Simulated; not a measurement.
# Cd4P6Cl2, r2SCAN: a self-consistent calculation at fixed positions

Program: an electronic-structure code (development build), plane waves with its own PAW datasets. The cell is a known structure type with other elements put in, at an estimated volume, with no exact symmetry. It was generated, and needn't be a real material.

## Input

Lengths are in Å, energies in eV and positions fractional. Keys for the starting density, mixing and convergence are left out.

```yaml
crystal:
  lattice:
    - [4.11521348, 4.62703489, -0.00560721]
    - [4.09806968, -4.61182715, 0.04357706]
    - [1.42351496, 0.04332356, -7.6014561]
  atoms:
    - { symbol: Cd, position: [0.147127, 0.839211, 0.014106] }
    - { symbol: Cd, position: [0.857055, 0.211153, 0.485939] }
    - { symbol: Cd, position: [0.645659, 0.37468, 0.897897] }
    - { symbol: Cd, position: [0.357354, 0.617144, 0.408433] }
    - { symbol: P, position: [0.172017, 0.103575, 0.694146] }
    - { symbol: P, position: [0.065628, 0.176883, 0.196518] }
    - { symbol: P, position: [0.018433, 0.464595, 0.950685] }
    - { symbol: P, position: [0.44659, 0.001215, 0.437515] }
    - { symbol: P, position: [0.40752, 0.303575, 0.210839] }
    - { symbol: P, position: [0.308719, 0.366727, 0.739492] }
    - { symbol: Cl, position: [0.60588, 0.884956, 0.998318] }
    - { symbol: Cl, position: [0.917102, 0.589283, 0.506242] }
kpoints:
  mp_grid: { grid: [3, 3, 3], shift: [0.0, 0.0, 0.5] }
magnetization:
  spin_polarized: false
scf:
  occupations: { method: fermi_dirac }
  lower_state_search: "off"
hamiltonian:
  pseudopotentials: { kind: paw }
  xc: r2scan
basis:
  ecutwfc: 500
```

## Result

- Free energy: -39796.8622 eV per cell, -3316.4052 eV per atom (its zero depends on the PAW datasets)
- Energy extrapolated to zero smearing: -39796.8580 eV per cell
- Valence electrons: 124
- k-points at the start of the run: 14
- Spin: not polarised

Electrons near each atom are the smooth valence density's integral over a sphere (radii in Å: Cd 1.40, P 1.39, Cl 1.28). The spheres may overlap, only waves up to 11 Å⁻¹ are summed, and the values aren't ionic charges.

| Atom | Electrons |
|---|---|
| Cd 1 | 18.66 |
| Cd 2 | 18.79 |
| Cd 3 | 18.77 |
| Cd 4 | 18.75 |
| P 5 | 4.92 |
| P 6 | 4.54 |
| P 7 | 4.45 |
| P 8 | 4.30 |
| P 9 | 4.54 |
| P 10 | 5.04 |
| Cl 11 | 6.17 |
| Cl 12 | 6.27 |

Long-wave Fourier components of the smooth valence density, as its integral over the cell times exp(-iG·r), in electrons:

| h k l | d, Å | Re | Im |
|---|---|---|---|
| 0 0 1 | 7.608 | 0.13 | -2.14 |
| 1 0 0 | 6.087 | 1.22 | -5.86 |
| 0 1 0 | 6.077 | -11.4 | -8.93 |
| 1 0 1 | 5.122 | -15.6 | -2.81 |
| 0 1 1 | 5.075 | 19.6 | 6.68 |
| 1 -1 0 | 4.619 | -17.5 | -1.69 |
| 0 1 -1 | 4.477 | -3.67 | 14.1 |
| 1 0 -1 | 4.454 | 9.57 | -3.17 |
| 1 1 0 | 4.040 | 43.8 | -6.26 |
| 1 -1 1 | 3.967 | 21.8 | -39.8 |
| 1 -1 -1 | 3.930 | -12.6 | -42.8 |
| 1 1 1 | 3.867 | 2.65 | 1.70 |
| 0 0 2 | 3.804 | 44.9 | 26.9 |
| 1 0 2 | 3.454 | 5.29 | -10.5 |

This state isn't known to be the ground state.
